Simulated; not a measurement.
# Nb4Ir4Ge4, r2SCAN: a self-consistent calculation at fixed positions

Program: an electronic-structure code (development build), plane waves with its own PAW datasets. The cell is strained, with displaced atoms. It was generated, and needn't be a real material.

## Input

Lengths are in Å, energies in eV and positions fractional. Keys for the starting density, mixing and convergence are left out.

```yaml
crystal:
  lattice:
    - [6.434732, 0.152982, -0.055486]
    - [0.092245, 3.84609, -0.007891]
    - [-0.063706, -0.015025, 7.423084]
  atoms:
    - { symbol: Nb, position: [0.96537, 0.236651, 0.676529] }
    - { symbol: Nb, position: [0.530969, 0.725309, 0.160482] }
    - { symbol: Nb, position: [0.465276, 0.237591, 0.809626] }
    - { symbol: Nb, position: [0.033174, 0.762711, 0.31525] }
    - { symbol: Ir, position: [0.356964, 0.271192, 0.437732] }
    - { symbol: Ir, position: [0.170636, 0.725633, 0.917477] }
    - { symbol: Ir, position: [0.812729, 0.256199, 0.057861] }
    - { symbol: Ir, position: [0.660498, 0.790974, 0.55896] }
    - { symbol: Ge, position: [0.741357, 0.258887, 0.367773] }
    - { symbol: Ge, position: [0.754835, 0.714456, 0.88683] }
    - { symbol: Ge, position: [0.263119, 0.268093, 0.112095] }
    - { symbol: Ge, position: [0.23967, 0.752766, 0.643059] }
kpoints:
  mp_grid: { grid: [3, 5, 3], shift: [0.5, 0.5, 0.0] }
magnetization:
  spin_polarized: false
scf:
  occupations: { method: fermi_dirac }
  lower_state_search: "off"
hamiltonian:
  pseudopotentials: { kind: paw }
  xc: r2scan
basis:
  ecutwfc: 500
```

## Result

- Free energy: -83264.6918 eV per cell, -6938.7243 eV per atom (its zero depends on the PAW datasets)
- Energy extrapolated to zero smearing: -83264.5959 eV per cell
- Valence electrons: 176
- k-points at the start of the run: 23
- Spin: not polarised

Electrons near each atom are the smooth valence density's integral over a sphere (radii in Å: Nb 1.40, Ir 1.40, Ge 1.40). The spheres may overlap, only waves up to 11 Å⁻¹ are summed, and the values aren't ionic charges.

| Atom | Electrons |
|---|---|
| Nb 1 | 11.36 |
| Nb 2 | 11.51 |
| Nb 3 | 11.44 |
| Nb 4 | 11.19 |
| Ir 5 | 16.20 |
| Ir 6 | 16.60 |
| Ir 7 | 16.47 |
| Ir 8 | 16.27 |
| Ge 9 | 13.85 |
| Ge 10 | 13.98 |
| Ge 11 | 13.70 |
| Ge 12 | 14.15 |

Long-wave Fourier components of the smooth valence density, as the integral over the cell of the density times exp(-iG·r), in electrons:

| h k l | d, Å | Re | Im |
|---|---|---|---|
| 0 0 1 | 7.422 | 2.68 | 3.24 |
| 1 0 0 | 6.428 | -4.99 | 1.52 |
| 1 0 -1 | 4.901 | 3.28 | -3.02 |
| 1 0 1 | 4.819 | 12.5 | 2.90 |
| 0 1 0 | 3.843 | -4.20 | -0.69 |
| 0 0 2 | 3.711 | 11.9 | 0.58 |
| 0 1 -1 | 3.417 | 12.7 | -1.11 |
| 0 1 1 | 3.408 | -25.8 | 3.64 |
| 1 1 0 | 3.370 | 2.93 | 6.96 |
| 1 0 -2 | 3.238 | 3.89 | 3.31 |
| 1 -1 0 | 3.231 | -2.23 | -2.07 |
| 2 0 0 | 3.214 | -33.9 | -0.32 |
| 1 0 2 | 3.191 | -12.6 | 7.11 |
| 1 1 -1 | 3.082 | 0.10 | -2.47 |

This state isn't known to be the ground state.
